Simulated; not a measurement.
# Ru4As12, a composed functional: a self-consistent calculation at fixed positions

Program: an electronic-structure code (development build), plane waves with its own PAW datasets. The cell is a known structure type with other elements put in, then strained and with its atoms displaced. It was generated, and needn't be a real material.

## Input

Lengths are in Å, energies in eV and positions fractional. Keys for the starting density, mixing and convergence are left out.

```yaml
crystal:
  lattice:
    - [-4.19991, 4.202783, 4.378408]
    - [4.193245, -4.060723, 4.229684]
    - [4.363772, 4.224586, -4.236349]
  atoms:
    - { symbol: Ru, position: [0.49303, 0.497384, 0.502942] }
    - { symbol: Ru, position: [0.001102, 0.006503, 0.501675] }
    - { symbol: Ru, position: [0.498675, 0.982803, 0.990018] }
    - { symbol: Ru, position: [0.013281, 0.507693, 0.002677] }
    - { symbol: As, position: [0.49641, 0.147399, 0.326] }
    - { symbol: As, position: [0.828009, 0.151101, 0.654895] }
    - { symbol: As, position: [0.492529, 0.83205, 0.641266] }
    - { symbol: As, position: [0.192816, 0.852022, 0.343523] }
    - { symbol: As, position: [0.325184, 0.48747, 0.147226] }
    - { symbol: As, position: [0.666661, 0.810451, 0.14251] }
    - { symbol: As, position: [0.668035, 0.51592, 0.858968] }
    - { symbol: As, position: [0.355415, 0.200154, 0.858435] }
    - { symbol: As, position: [0.139123, 0.34569, 0.478537] }
    - { symbol: As, position: [0.137045, 0.652232, 0.820438] }
    - { symbol: As, position: [0.840294, 0.652043, 0.517128] }
    - { symbol: As, position: [0.853918, 0.342624, 0.195249] }
kpoints:
  mp_grid: { grid: [3, 3, 3], shift: [0.0, 0.0, 0.5] }
magnetization:
  spin_polarized: false
scf:
  occupations: { method: cold, width: 0.1619 }
  lower_state_search: "off"
hamiltonian:
  pseudopotentials: { kind: paw }
  xc: { exchange: b88, correlation: lyp }
basis:
  ecutwfc: 420
```

## Result

- Free energy: -81970.7379 eV per cell, -5123.1711 eV per atom (its zero depends on the PAW datasets)
- Energy extrapolated to zero smearing: -81970.7373 eV per cell
- Valence electrons: 244
- k-points at the start of the run: 14
- Spin: not polarised

Electrons near each atom are the smooth valence density's integral over a sphere (radii in Å: Ru 1.40, As 1.40). The spheres may overlap, only waves up to 11 Å⁻¹ are summed, and the values aren't ionic charges.

| Atom | Electrons |
|---|---|
| Ru 1 | 15.63 |
| Ru 2 | 15.58 |
| Ru 3 | 15.59 |
| Ru 4 | 15.78 |
| As 5 | 14.14 |
| As 6 | 14.22 |
| As 7 | 14.26 |
| As 8 | 14.18 |
| As 9 | 14.30 |
| As 10 | 14.29 |
| As 11 | 14.23 |
| As 12 | 14.15 |
| As 13 | 14.26 |
| As 14 | 14.35 |
| As 15 | 14.13 |
| As 16 | 14.17 |

Long-wave Fourier components of the smooth valence density, as its integral over the cell times exp(-iG·r), in electrons:

| h k l | d, Å | Re | Im |
|---|---|---|---|
| 1 0 0 | 6.121 | -10.8 | -1.39 |
| 0 0 1 | 6.119 | -12.6 | -1.76 |
| 1 0 -1 | 6.073 | -13.3 | -0.74 |
| 0 1 0 | 6.058 | -17.5 | 1.81 |
| 0 1 -1 | 5.920 | -12.0 | 3.10 |
| 1 -1 0 | 5.887 | -15.4 | 3.96 |
| 1 1 -1 | 4.302 | -42.2 | 5.31 |
| 1 -1 -1 | 4.276 | -36.9 | -4.86 |
| 1 -1 1 | 4.210 | -33.6 | -0.14 |
| 1 1 0 | 3.557 | -18.5 | -1.53 |
| 0 1 1 | 3.550 | -20.0 | 0.05 |
| 1 0 1 | 3.542 | -18.7 | -0.58 |
| 2 0 -1 | 3.516 | -13.8 | -9.95 |
| 1 0 -2 | 3.515 | -20.3 | -0.12 |

This state isn't known to be the ground state.
